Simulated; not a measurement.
# LuH4, a composed functional: a self-consistent calculation at fixed positions

Program: an electronic-structure code (development build), plane waves with its own PAW datasets. The system is an isolated atom, molecule or cluster in a periodic box.

## Input

Lengths are in Å, energies in eV and positions fractional. Keys for the starting density, mixing and convergence are left out.

```yaml
crystal:
  lattice:
    - [12.541912, 0.0, 0.0]
    - [0.0, 12.541912, 0.0]
    - [0.0, 0.0, 12.541912]
  atoms:
    - { symbol: Lu, position: [0.5, 0.5, 0.5] }
    - { symbol: H, position: [0.596995196, 0.596995196, 0.596995196] }
    - { symbol: H, position: [0.596995196, 0.403004804, 0.403004804] }
    - { symbol: H, position: [0.403004804, 0.596995196, 0.403004804] }
    - { symbol: H, position: [0.403004804, 0.403004804, 0.596995196] }
kpoints:
  mp_grid: { grid: [1, 1, 1], shift: [0, 0, 0] }
magnetization:
  spin_polarized: true
scf:
  occupations: { method: fermi_dirac, width: 0.0795 }
hamiltonian:
  pseudopotentials: { kind: paw }
  xc: { preset: r2scan0, exx: 0.246 }
basis:
  ecutwfc: 500
```

## Result

- Free energy: -14797.9721 eV per cell, -2959.5944 eV per atom (its zero depends on the PAW datasets)
- Energy extrapolated to zero smearing: -14797.8962 eV per cell
- Valence electrons: 29
- k-points at the start of the run: 1
- Spin: collinear
- Total spin moment of the cell: about 1.0 μB

Electrons near each atom are the smooth valence density's integral over a sphere (radii in Å: Lu 1.40, H 0.66). The spheres may overlap, only waves up to 11 Å⁻¹ are summed, and the values aren't ionic charges. The spin moments are the program's own, from other spheres that don't overlap.

| Atom | Electrons | Spin moment, μB |
|---|---|---|
| Lu 1 | 22.65 | 0.03 |
| H 2 | 0.59 | 0.20 |
| H 3 | 0.59 | 0.20 |
| H 4 | 0.59 | 0.20 |
| H 5 | 0.59 | 0.20 |

Long-wave Fourier components of the smooth valence density, as its integral over the cell times exp(-iG·r), in electrons:

| h k l | d, Å | Re | Im |
|---|---|---|---|
| 0 0 1 | 12.542 | -27.4 | 0.00 |
| 0 1 0 | 12.542 | -27.4 | 0.00 |
| 1 0 0 | 12.542 | -27.4 | 0.00 |
| 0 1 1 | 8.868 | 26.0 | 0.00 |
| 0 1 -1 | 8.868 | 26.0 | 0.00 |
| 1 0 1 | 8.868 | 26.0 | 0.00 |
| 1 0 -1 | 8.868 | 26.0 | 0.00 |
| 1 1 0 | 8.868 | 26.0 | 0.00 |
| 1 -1 0 | 8.868 | 26.0 | 0.00 |
| 1 1 1 | 7.241 | -24.9 | -0.86 |
| 1 1 -1 | 7.241 | -24.9 | 0.86 |
| 1 -1 1 | 7.241 | -24.9 | 0.86 |
| 1 -1 -1 | 7.241 | -24.9 | -0.86 |
| 0 0 2 | 6.271 | 23.5 | 0.00 |

A later search on this cell and these settings reached a state 53 meV per atom lower, so the state above isn't the ground state.
